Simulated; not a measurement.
# Ag2Li4Re2GaAs, PBE +U: a self-consistent calculation at fixed positions

Program: an electronic-structure code (development build), plane waves with its own PAW datasets. The cell is a stack of two films. It was generated, and needn't be a real material.

## Input

Lengths are in Å, energies in eV and positions fractional. Keys for the starting density, mixing and convergence are left out.

```yaml
crystal:
  lattice:
    - [4.265638, -0.005234, 0.000772]
    - [2.128286, 3.585025, 0.019215]
    - [0.002171, 0.061111, 11.748264]
  atoms:
    - { symbol: Ag, position: [0.898029, 0.846254, 0.127684] }
    - { symbol: Ag, position: [0.287536, 0.1306, 0.454823] }
    - { symbol: Li, position: [0.580263, 0.46232, 0.293209] }
    - { symbol: Li, position: [0.934908, 0.80691, 0.612985] }
    - { symbol: Re, position: [0.201594, 0.173084, 0.196373] }
    - { symbol: Re, position: [0.610686, 0.45968, 0.536976] }
    - { symbol: Li, position: [0.611279, 0.463461, 0.050357] }
    - { symbol: Li, position: [0.931028, 0.802922, 0.36289] }
    - { symbol: Ga, position: [0.64027, 0.680228, 0.797299] }
    - { symbol: As, position: [0.961767, 0.957035, 0.862563] }
kpoints:
  mp_grid: { grid: [5, 5, 2], shift: [0.5, 0.0, 0.5] }
magnetization:
  spin_polarized: false
scf:
  occupations: { method: fermi_dirac }
hamiltonian:
  pseudopotentials: { kind: paw }
  xc: pbe
  hubbard:
    projectors: all-electron-ortho-atomic
    sites: [{ species: Re, l: d, u_eff: 3.5 }]
basis:
  ecutwfc: 420
```

## Result

- Free energy: -46360.5482 eV per cell, -4636.0548 eV per atom (its zero depends on the PAW datasets)
- Energy extrapolated to zero smearing: -46360.4774 eV per cell
- Valence electrons: 108
- k-points at the start of the run: 25
- Spin: not polarised

Electrons near each atom are the smooth valence density's integral over a sphere (radii in Å: Ag 1.40, Li 1.40, Re 1.40, Ga 1.40, As 1.40). The spheres may overlap, only waves up to 11 Å⁻¹ are summed, and the values aren't ionic charges.

| Atom | Electrons |
|---|---|
| Ag 1 | 18.40 |
| Ag 2 | 18.33 |
| Li 3 | 3.04 |
| Li 4 | 3.04 |
| Re 5 | 13.55 |
| Re 6 | 13.43 |
| Li 7 | 2.89 |
| Li 8 | 2.93 |
| Ga 9 | 11.95 |
| As 10 | 14.02 |

Eigenvalues of the Hubbard occupation matrices (for one spin):

- Re 5 5d: 0.22 0.58 0.63 0.90 0.91
- Re 6 5d: 0.21 0.26 0.85 0.90 0.91

Long-wave Fourier components of the smooth valence density, as its integral over the cell times exp(-iG·r), in electrons:

| h k l | d, Å | Re | Im |
|---|---|---|---|
| 0 0 1 | 11.748 | -3.08 | -9.57 |
| 0 0 2 | 5.874 | 3.19 | -1.96 |
| 0 0 3 | 3.916 | -49.5 | -8.67 |
| 1 0 0 | 3.671 | 8.54 | 6.04 |
| 1 1 0 | 3.663 | -1.81 | -4.77 |
| 0 1 0 | 3.587 | 16.7 | 5.12 |
| 1 0 -1 | 3.509 | 36.0 | 20.8 |
| 1 1 1 | 3.502 | 13.6 | 28.3 |
| 1 0 1 | 3.499 | 4.97 | 6.26 |
| 1 1 -1 | 3.491 | 0.77 | 2.32 |
| 0 1 1 | 3.441 | -2.95 | 10.6 |
| 0 1 -1 | 3.421 | 22.9 | 26.3 |
| 1 0 -2 | 3.120 | -12.9 | -1.66 |
| 1 1 2 | 3.116 | 14.1 | 2.85 |

This state isn't known to be the ground state.
